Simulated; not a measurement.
# SnS2Be, LDA: a self-consistent calculation at fixed positions

Program: an electronic-structure code (development build), plane waves with its own PAW datasets. The cell is a known structure type with other elements put in, then strained and with its atoms displaced. It was generated, and needn't be a real material.

## Input

Lengths are in Å, energies in eV and positions fractional. Keys for the starting density, mixing and convergence are left out.

```yaml
crystal:
  lattice:
    - [3.416259, 0.019257, -0.00548]
    - [-1.691452, 2.937553, -0.007506]
    - [-1.713888, 0.948328, 7.013417]
  atoms:
    - { symbol: Sn, position: [0.080087, 0.834624, 0.480143] }
    - { symbol: S, position: [0.375638, 0.674965, 0.167568] }
    - { symbol: Be, position: [0.984808, 0.07258, 0.97466] }
    - { symbol: S, position: [0.580397, 0.362642, 0.795975] }
kpoints:
  mp_grid: { grid: [6, 6, 3], shift: [0.5, 0.0, 0.0] }
magnetization:
  spin_polarized: false
scf:
  occupations: { method: methfessel_paxton, width: 0.0169 }
  lower_state_search: "off"
hamiltonian:
  pseudopotentials: { kind: paw }
  xc: lda
basis:
  ecutwfc: 420
```

## Result

- Free energy: -7708.1955 eV per cell, -1927.0489 eV per atom (its zero depends on the PAW datasets)
- Energy extrapolated to zero smearing: -7708.1956 eV per cell
- Valence electrons: 28
- k-points at the start of the run: 54
- Spin: not polarised

Electrons near each atom are the smooth valence density's integral over a sphere (radii in Å: Sn 1.40, S 1.32, Be 1.31). The spheres may overlap, only waves up to 11 Å⁻¹ are summed, and the values aren't ionic charges.

| Atom | Electrons |
|---|---|
| Sn 1 | 12.08 |
| S 2 | 5.27 |
| Be 3 | 1.87 |
| S 4 | 5.32 |

Long-wave Fourier components of the smooth valence density, as its integral over the cell times exp(-iG·r), in electrons:

| h k l | d, Å | Re | Im |
|---|---|---|---|
| 0 0 1 | 7.014 | -6.65 | -0.82 |
| 0 0 2 | 3.507 | 5.00 | 1.43 |
| 1 0 0 | 2.938 | 3.42 | -4.34 |
| 0 1 0 | 2.921 | 1.66 | 6.91 |
| 1 -1 -1 | 2.913 | -3.45 | 7.39 |
| 1 0 -1 | 2.863 | -4.71 | 4.58 |
| 1 -1 0 | 2.833 | 0.29 | -7.54 |
| 0 1 1 | 2.833 | -0.09 | -7.21 |
| 1 0 1 | 2.579 | -9.51 | 1.86 |
| 0 1 -1 | 2.579 | -7.76 | -4.92 |
| 1 -1 -2 | 2.566 | -3.83 | -6.80 |
| 1 0 -2 | 2.434 | 8.27 | -4.90 |
| 1 -1 1 | 2.412 | 1.79 | 7.67 |
| 0 1 2 | 2.406 | 5.09 | 6.58 |

This state isn't known to be the ground state.
